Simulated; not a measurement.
# Li16Ag8Sn8, r2SCAN: a self-consistent calculation at fixed positions

Program: an electronic-structure code (development build), plane waves with its own PAW datasets. The cell is a slab in vacuum. It was generated, and needn't be a real material.

## Input

Lengths are in Å, energies in eV and positions fractional. Keys for the starting density, mixing and convergence are left out.

```yaml
crystal:
  lattice:
    - [4.541916, 0.0, 0.0]
    - [2.262193, -3.981636, 0.0]
    - [0.0, 0.0, 46.69911297]
  atoms:
    - { symbol: Li, position: [0.735649, 0.642752, 0.22939552] }
    - { symbol: Li, position: [0.95774, 0.105131, 0.31193087] }
    - { symbol: Li, position: [0.330819, 0.316063, 0.38625104] }
    - { symbol: Li, position: [0.690168, 0.72221, 0.47298082] }
    - { symbol: Li, position: [0.976854, 0.12057, 0.55060219] }
    - { symbol: Li, position: [0.283352, 0.412215, 0.63613614] }
    - { symbol: Li, position: [0.678074, 0.72692, 0.71557833] }
    - { symbol: Li, position: [0.943664, 0.993028, 0.79012288] }
    - { symbol: Ag, position: [0.15742, 0.934128, 0.25375224] }
    - { symbol: Ag, position: [0.415049, 0.332475, 0.33075893] }
    - { symbol: Ag, position: [0.726584, 0.761144, 0.40599467] }
    - { symbol: Ag, position: [0.998517, 0.046972, 0.49220949] }
    - { symbol: Ag, position: [0.353943, 0.419947, 0.57091665] }
    - { symbol: Ag, position: [0.68043, 0.673791, 0.64891371] }
    - { symbol: Ag, position: [0.966806, 0.067557, 0.73320025] }
    - { symbol: Ag, position: [0.375758, 0.334854, 0.8179837] }
    - { symbol: Li, position: [0.43347, 0.321441, 0.20863401] }
    - { symbol: Li, position: [0.770398, 0.679953, 0.2839858] }
    - { symbol: Li, position: [0.071884, 0.94083, 0.37098725] }
    - { symbol: Li, position: [0.340536, 0.368136, 0.44732166] }
    - { symbol: Li, position: [0.713592, 0.639231, 0.53027225] }
    - { symbol: Li, position: [0.000252, 0.063302, 0.61524397] }
    - { symbol: Li, position: [0.22203, 0.364018, 0.68619415] }
    - { symbol: Li, position: [0.683403, 0.668212, 0.77394094] }
    - { symbol: Sn, position: [0.077393, 0.978593, 0.18201631] }
    - { symbol: Sn, position: [0.455431, 0.370316, 0.27009236] }
    - { symbol: Sn, position: [0.674898, 0.691333, 0.33606666] }
    - { symbol: Sn, position: [0.030178, 0.056558, 0.44031777] }
    - { symbol: Sn, position: [0.361058, 0.32421, 0.51162472] }
    - { symbol: Sn, position: [0.669484, 0.673948, 0.58688195] }
    - { symbol: Sn, position: [0.900268, 0.056257, 0.67430464] }
    - { symbol: Sn, position: [0.34641, 0.358974, 0.75194664] }
kpoints:
  mp_grid: { grid: [5, 5, 1], shift: [0.0, 0.5, 0.0] }
magnetization:
  spin_polarized: false
scf:
  occupations: { method: fermi_dirac }
  lower_state_search: "off"
hamiltonian:
  pseudopotentials: { kind: paw }
  xc: r2scan
efield:
  axis: 3
  dipole_correction: true
  amplitude: 0.068
basis:
  ecutwfc: 500
```

## Result

- Free energy: -112425.6701 eV per cell, -3513.3022 eV per atom (its zero depends on the PAW datasets)
- Energy extrapolated to zero smearing: -112425.5123 eV per cell
- Valence electrons: 312
- k-points at the start of the run: 13
- Spin: not polarised

Electrons near each atom are the smooth valence density's integral over a sphere (radii in Å: Li 1.40, Ag 1.40, Sn 1.40). The spheres may overlap, only waves up to 11 Å⁻¹ are summed, and the values aren't ionic charges.

| Atom | Electrons |
|---|---|
| Li 1 | 2.66 |
| Li 2 | 3.03 |
| Li 3 | 2.75 |
| Li 4 | 2.73 |
| Li 5 | 2.81 |
| Li 6 | 2.78 |
| Li 7 | 2.70 |
| Li 8 | 2.64 |
| Ag 9 | 18.26 |
| Ag 10 | 18.37 |
| Ag 11 | 18.05 |
| Ag 12 | 18.35 |
| Ag 13 | 18.31 |
| Ag 14 | 18.19 |
| Ag 15 | 18.24 |
| Ag 16 | 17.91 |
| Li 17 | 2.63 |
| Li 18 | 3.04 |
| Li 19 | 2.64 |
| Li 20 | 2.86 |
| Li 21 | 2.88 |
| Li 22 | 2.68 |
| Li 23 | 2.87 |
| Li 24 | 2.66 |
| Sn 25 | 12.03 |
| Sn 26 | 12.49 |
| Sn 27 | 12.49 |
| Sn 28 | 12.42 |
| Sn 29 | 12.39 |
| Sn 30 | 12.46 |
| Sn 31 | 12.40 |
| Sn 32 | 12.35 |

Long-wave Fourier components of the smooth valence density, as its integral over the cell times exp(-iG·r), in electrons:

| h k l | d, Å | Re | Im |
|---|---|---|---|
| 0 0 1 | 46.699 | -136 | 3.64 |
| 0 0 2 | 23.350 | -58.0 | 3.17 |
| 0 0 3 | 15.566 | 8.89 | 4.13 |
| 0 0 4 | 11.675 | 34.1 | -13.4 |
| 0 0 5 | 9.340 | 2.40 | 0.13 |
| 0 0 6 | 7.783 | 2.38 | 8.63 |
| 0 0 7 | 6.671 | -1.52 | -1.60 |
| 0 0 8 | 5.837 | -5.73 | 1.89 |
| 0 0 9 | 5.189 | -6.65 | -1.12 |
| 0 0 10 | 4.670 | -19.8 | -4.20 |
| 0 0 11 | 4.245 | 0.88 | -8.60 |
| 0 1 0 | 3.982 | 7.86 | -20.3 |
| 0 1 1 | 3.967 | 21.6 | -18.8 |
| 0 1 -1 | 3.967 | -17.0 | 12.0 |

This state isn't known to be the ground state.
